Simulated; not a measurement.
# Se4TiZr, r2SCANh: a self-consistent calculation at fixed positions

Program: an electronic-structure code (development build), plane waves with its own PAW datasets. The cell is strained, with displaced atoms. It was generated, and needn't be a real material.

## Input

Lengths are in Å, energies in eV and positions fractional. Keys for the starting density, mixing and convergence are left out.

```yaml
crystal:
  lattice:
    - [6.043499, -0.053612, -0.106411]
    - [-0.032247, 3.494953, 0.0723]
    - [-0.108156, 0.122175, 6.137258]
  atoms:
    - { symbol: Se, position: [0.248186, 0.999258, 0.330941] }
    - { symbol: Se, position: [0.748484, 0.973352, 0.670376] }
    - { symbol: Ti, position: [0.998697, 0.998212, 0.010084], spin: 1.0 }
    - { symbol: Se, position: [0.245892, 0.495916, 0.81968] }
    - { symbol: Se, position: [0.751827, 0.492967, 0.170807] }
    - { symbol: Zr, position: [0.999194, 0.479374, 0.507782] }
kpoints:
  mp_grid: { grid: [2, 3, 2], shift: [0, 0, 0] }
magnetization:
  spin_polarized: true
scf:
  occupations: { method: fermi_dirac }
hamiltonian:
  pseudopotentials: { kind: paw }
  xc: r2scanh
basis:
  ecutwfc: 500
```

## Result

The hybrid ran on the mesh above. Its free energy and density were then corrected to a 3×5×3 mesh, by adding the change that an r2SCAN run showed between the two meshes.

- Free energy: -28617.3397 eV per cell, -4769.5566 eV per atom (its zero depends on the PAW datasets)
- Valence electrons: 88
- k-points at the start of the run: 8
- Spin: collinear, with every site's spin moment under 0.01 μB

Electrons near each atom are the smooth valence density's integral over a sphere (radii in Å: Se 1.40, Ti 1.40, Zr 1.40). The spheres may overlap, only waves up to 11 Å⁻¹ are summed, and the values aren't ionic charges.

| Atom | Electrons |
|---|---|
| Se 1 | 15.28 |
| Se 2 | 15.27 |
| Ti 3 | 10.98 |
| Se 4 | 15.26 |
| Se 5 | 15.23 |
| Zr 6 | 10.41 |

Long-wave Fourier components of the smooth valence density, as its integral over the cell times exp(-iG·r), in electrons:

| h k l | d, Å | Re | Im |
|---|---|---|---|
| 0 0 1 | 6.131 | -0.43 | 0.28 |
| 1 0 0 | 6.040 | 20.5 | 0.14 |
| 1 0 -1 | 4.379 | 0.62 | 1.07 |
| 1 0 1 | 4.230 | 1.45 | 0.58 |
| 0 1 0 | 3.492 | 1.02 | 0.39 |
| 0 1 1 | 3.088 | -9.05 | -1.58 |
| 0 0 2 | 3.065 | -11.7 | -2.23 |
| 1 -1 0 | 3.046 | 2.54 | 0.62 |
| 2 0 0 | 3.020 | -30.6 | -0.59 |
| 1 1 0 | 3.001 | -0.59 | -0.82 |
| 0 1 -1 | 2.984 | -5.67 | 0.74 |
| 1 -1 -1 | 2.787 | 47.6 | -2.28 |
| 1 0 -2 | 2.772 | -22.6 | 2.05 |
| 2 0 -1 | 2.747 | 1.39 | 0.65 |

This state isn't known to be the ground state.
